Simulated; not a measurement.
# Co5Th, PBE: a self-consistent calculation at fixed positions

Program: an electronic-structure code (development build), plane waves with its own PAW datasets. The cell is a known structure type with other elements put in, then strained and with its atoms displaced. It was generated, and needn't be a real material.

## Input

Lengths are in Å, energies in eV and positions fractional. Keys for the starting density, mixing and convergence are left out.

```yaml
crystal:
  lattice:
    - [4.943102, 0.000125, -0.078556]
    - [-2.471443, 4.311576, -0.001597]
    - [-0.063734, -0.038293, 3.936208]
  atoms:
    - { symbol: Co, position: [0.341607, 0.654504, 0.003759] }
    - { symbol: Co, position: [0.653864, 0.327148, 0.006369] }
    - { symbol: Co, position: [0.512498, 0.996509, 0.49894] }
    - { symbol: Co, position: [0.504071, 0.505389, 0.512795] }
    - { symbol: Co, position: [0.999869, 0.495155, 0.502474] }
    - { symbol: Th, position: [0.976522, 0.988388, 0.002589] }
kpoints:
  mp_grid: { grid: [4, 4, 5], shift: [0.0, 0.5, 0.5] }
magnetization:
  spin_polarized: false
scf:
  occupations: { method: fermi_dirac }
  lower_state_search: "off"
hamiltonian:
  pseudopotentials: { kind: paw }
  xc: pbe
basis:
  ecutwfc: 420
```

## Result

- Free energy: -38864.9551 eV per cell, -6477.4925 eV per atom (its zero depends on the PAW datasets)
- Energy extrapolated to zero smearing: -38864.7528 eV per cell
- Valence electrons: 97
- k-points at the start of the run: 40
- Spin: not polarised

Electrons near each atom are the smooth valence density's integral over a sphere (radii in Å: Co 1.39, Th 1.40). The spheres may overlap, only waves up to 11 Å⁻¹ are summed, and the values aren't ionic charges.

| Atom | Electrons |
|---|---|
| Co 1 | 17.07 |
| Co 2 | 17.03 |
| Co 3 | 17.00 |
| Co 4 | 17.05 |
| Co 5 | 16.98 |
| Th 6 | 8.68 |

Long-wave Fourier components of the smooth valence density, as its integral over the cell times exp(-iG·r), in electrons:

| h k l | d, Å | Re | Im |
|---|---|---|---|
| 0 1 0 | 4.311 | -22.9 | 0.00 |
| 1 -1 0 | 4.288 | -20.1 | 3.07 |
| 1 0 0 | 4.286 | -24.1 | 2.31 |
| 0 0 1 | 3.934 | -8.02 | 0.27 |
| 1 0 -1 | 2.954 | 2.03 | -0.61 |
| 0 1 -1 | 2.934 | 3.44 | 0.16 |
| 1 -1 -1 | 2.926 | 5.67 | -2.16 |
| 0 1 1 | 2.879 | 2.85 | -1.71 |
| 1 -1 1 | 2.873 | 5.16 | 0.19 |
| 1 0 1 | 2.846 | 2.06 | -1.30 |
| 1 -2 0 | 2.485 | 13.4 | -2.04 |
| 1 1 0 | 2.484 | 13.4 | 1.74 |
| 2 -1 0 | 2.471 | 13.0 | -1.63 |
| 0 2 0 | 2.155 | 22.3 | -0.51 |

This state isn't known to be the ground state.
